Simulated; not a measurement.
# Pb2S4N4C4, r2SCAN: a self-consistent calculation at fixed positions

Program: an electronic-structure code (development build), plane waves with its own PAW datasets. The cell is strained, with displaced atoms. It was generated, and needn't be a real material.

## Input

Lengths are in Å, energies in eV and positions fractional. Keys for the starting density, mixing and convergence are left out.

```yaml
crystal:
  lattice:
    - [4.862137, 3.310163, 0.059942]
    - [4.883918, -3.342223, 0.051323]
    - [0.301433, -0.012101, -8.26102]
  atoms:
    - { symbol: Pb, position: [0.889298, 0.112687, 0.749337] }
    - { symbol: Pb, position: [0.106537, 0.888916, 0.249848] }
    - { symbol: S, position: [0.771452, 0.643201, 0.668688] }
    - { symbol: S, position: [0.352831, 0.23036, 0.830532] }
    - { symbol: S, position: [0.227168, 0.356295, 0.331847] }
    - { symbol: S, position: [0.646515, 0.765889, 0.172824] }
    - { symbol: "N", position: [0.283087, 0.832806, 0.55439] }
    - { symbol: "N", position: [0.171139, 0.714077, 0.947121] }
    - { symbol: "N", position: [0.718207, 0.169143, 0.444454] }
    - { symbol: "N", position: [0.831344, 0.281027, 0.05175] }
    - { symbol: C, position: [0.489147, 0.749407, 0.599424] }
    - { symbol: C, position: [0.243607, 0.514539, 0.90147] }
    - { symbol: C, position: [0.514168, 0.245669, 0.398873] }
    - { symbol: C, position: [0.755236, 0.486363, 0.101909] }
kpoints:
  mp_grid: { grid: [4, 3, 2], shift: [0.5, 0.0, 0.0] }
magnetization:
  spin_polarized: false
scf:
  occupations: { method: fermi_dirac }
  lower_state_search: "off"
hamiltonian:
  pseudopotentials: { kind: paw }
  xc: r2scan
basis:
  ecutwfc: 500
```

## Result

- Free energy: -30009.8932 eV per cell, -2143.5638 eV per atom (its zero depends on the PAW datasets)
- Energy extrapolated to zero smearing: -30009.8932 eV per cell
- Valence electrons: 88
- k-points at the start of the run: 12
- Spin: not polarised

Electrons near each atom are the smooth valence density's integral over a sphere (radii in Å: Pb 1.40, S 1.32, N 1.02, C 1.06). The spheres may overlap, only waves up to 11 Å⁻¹ are summed, and the values aren't ionic charges.

| Atom | Electrons |
|---|---|
| Pb 1 | 11.72 |
| Pb 2 | 11.72 |
| S 3 | 5.61 |
| S 4 | 5.56 |
| S 5 | 5.57 |
| S 6 | 5.60 |
| N 7 | 5.27 |
| N 8 | 5.33 |
| N 9 | 5.29 |
| N 10 | 5.22 |
| C 11 | 4.72 |
| C 12 | 4.78 |
| C 13 | 4.73 |
| C 14 | 4.65 |

Long-wave Fourier components of the smooth valence density, as the integral over the cell of the density times exp(-iG·r), in electrons:

| h k l | d, Å | Re | Im |
|---|---|---|---|
| 0 0 1 | 8.264 | -0.15 | -0.13 |
| 0 1 0 | 5.511 | 8.24 | -0.14 |
| 1 0 0 | 5.477 | 9.06 | 0.24 |
| 1 1 0 | 4.872 | 19.8 | 0.01 |
| 0 1 1 | 4.620 | -1.80 | -0.10 |
| 1 0 1 | 4.591 | 2.34 | -0.34 |
| 0 1 -1 | 4.550 | -13.1 | -0.01 |
| 1 0 -1 | 4.541 | 12.5 | -0.05 |
| 1 1 1 | 4.244 | 0.49 | 0.15 |
| 1 1 -1 | 4.152 | -0.35 | 0.19 |
| 0 0 2 | 4.132 | -10.8 | 0.08 |
| 0 1 2 | 3.332 | 2.23 | 0.00 |
| 1 -1 0 | 3.326 | -3.19 | 0.18 |
| 1 0 2 | 3.318 | 1.93 | -0.45 |

This state isn't known to be the ground state.
